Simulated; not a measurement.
# YBaTi2O5, PBEsol +U: a self-consistent calculation at fixed positions

Program: an electronic-structure code (development build), plane waves with its own PAW datasets. The cell is a known structure type with other elements put in, at an estimated volume. It was generated, and needn't be a real material.

## Input

Lengths are in Å, energies in eV and positions fractional. Keys for the starting density, mixing and convergence are left out.

```yaml
crystal:
  lattice:
    - [3.95283, 0.0, 0.0]
    - [0.0, 3.932871, 0.0]
    - [0.0, 0.0, 7.602761]
  atoms:
    - { symbol: "Y", position: [0.0, 0.0, 0.5] }
    - { symbol: Ba, position: [0.0, 0.0, 0.0] }
    - { symbol: Ti, position: [0.5, 0.5, 0.26399] }
    - { symbol: Ti, position: [0.5, 0.5, 0.73601] }
    - { symbol: O, position: [0.5, 0.5, 0.0] }
    - { symbol: O, position: [0.5, 0.0, 0.3137] }
    - { symbol: O, position: [0.5, 0.0, 0.6863] }
    - { symbol: O, position: [0.0, 0.5, 0.3127] }
    - { symbol: O, position: [0.0, 0.5, 0.6873] }
kpoints:
  mp_grid: { grid: [5, 5, 3], shift: [0.0, 0.5, 0.5] }
magnetization:
  spin_polarized: true
scf:
  occupations: { method: fermi_dirac, width: 0.0146 }
hamiltonian:
  pseudopotentials: { kind: paw }
  xc: pbesol
  hubbard:
    projectors: all-electron-ortho-atomic
    sites:
      - { species: Ti, l: d, u_eff: 4.33 }
      - { species: O, l: p, u_eff: 0.0 }
    v: [{ species: [Ti, O], l: [d, p], v: 0.57, r_cut: 2.403 }]
basis:
  ecutwfc: 420
```

## Result

- Free energy: -17418.0905 eV per cell, -1935.3434 eV per atom (its zero depends on the PAW datasets)
- Energy extrapolated to zero smearing: -17418.0902 eV per cell
- Valence electrons: 75
- k-points at the start of the run: 38 (the crystal's symmetry wasn't imposed)
- Spin: collinear
- Total spin moment of the cell: about 2.5 μB

Electrons near each atom are the smooth valence density's integral over a sphere (radii in Å: Y 1.40, Ba 1.40, Ti 1.40, O 0.95). The spheres may overlap, only waves up to 11 Å⁻¹ are summed, and the values aren't ionic charges. The spin moments are the program's own, from other spheres that don't overlap.

| Atom | Electrons | Spin moment, μB |
|---|---|---|
| Y 1 | 8.93 | 0.01 |
| Ba 2 | 7.41 | 0.02 |
| Ti 3 | 11.61 | 0.76 |
| Ti 4 | 11.61 | 0.76 |
| O 5 | 5.70 | -0.01 |
| O 6 | 5.74 | 0.00 |
| O 7 | 5.74 | 0.00 |
| O 8 | 5.73 | 0.01 |
| O 9 | 5.73 | 0.01 |

Long-wave Fourier components of the smooth valence density, as its integral over the cell times exp(-iG·r), in electrons:

| h k l | d, Å | Re | Im |
|---|---|---|---|
| 0 0 1 | 7.603 | -6.41 | 0.00 |
| 1 0 0 | 3.953 | -10.6 | 0.00 |
| 0 1 0 | 3.933 | -10.6 | 0.00 |
| 0 0 2 | 3.801 | -14.2 | 0.00 |
| 1 0 1 | 3.507 | -5.19 | 0.00 |
| 1 0 -1 | 3.507 | -5.19 | 0.00 |
| 0 1 1 | 3.493 | -5.30 | 0.00 |
| 0 1 -1 | 3.493 | -5.30 | 0.00 |
| 1 1 0 | 2.788 | 8.57 | 0.00 |
| 1 -1 0 | 2.788 | 8.57 | 0.00 |
| 1 0 2 | 2.740 | 16.5 | 0.00 |
| 1 0 -2 | 2.740 | 16.5 | 0.00 |
| 0 1 2 | 2.733 | 16.6 | 0.00 |
| 0 1 -2 | 2.733 | 16.6 | 0.00 |

This state isn't known to be the ground state.
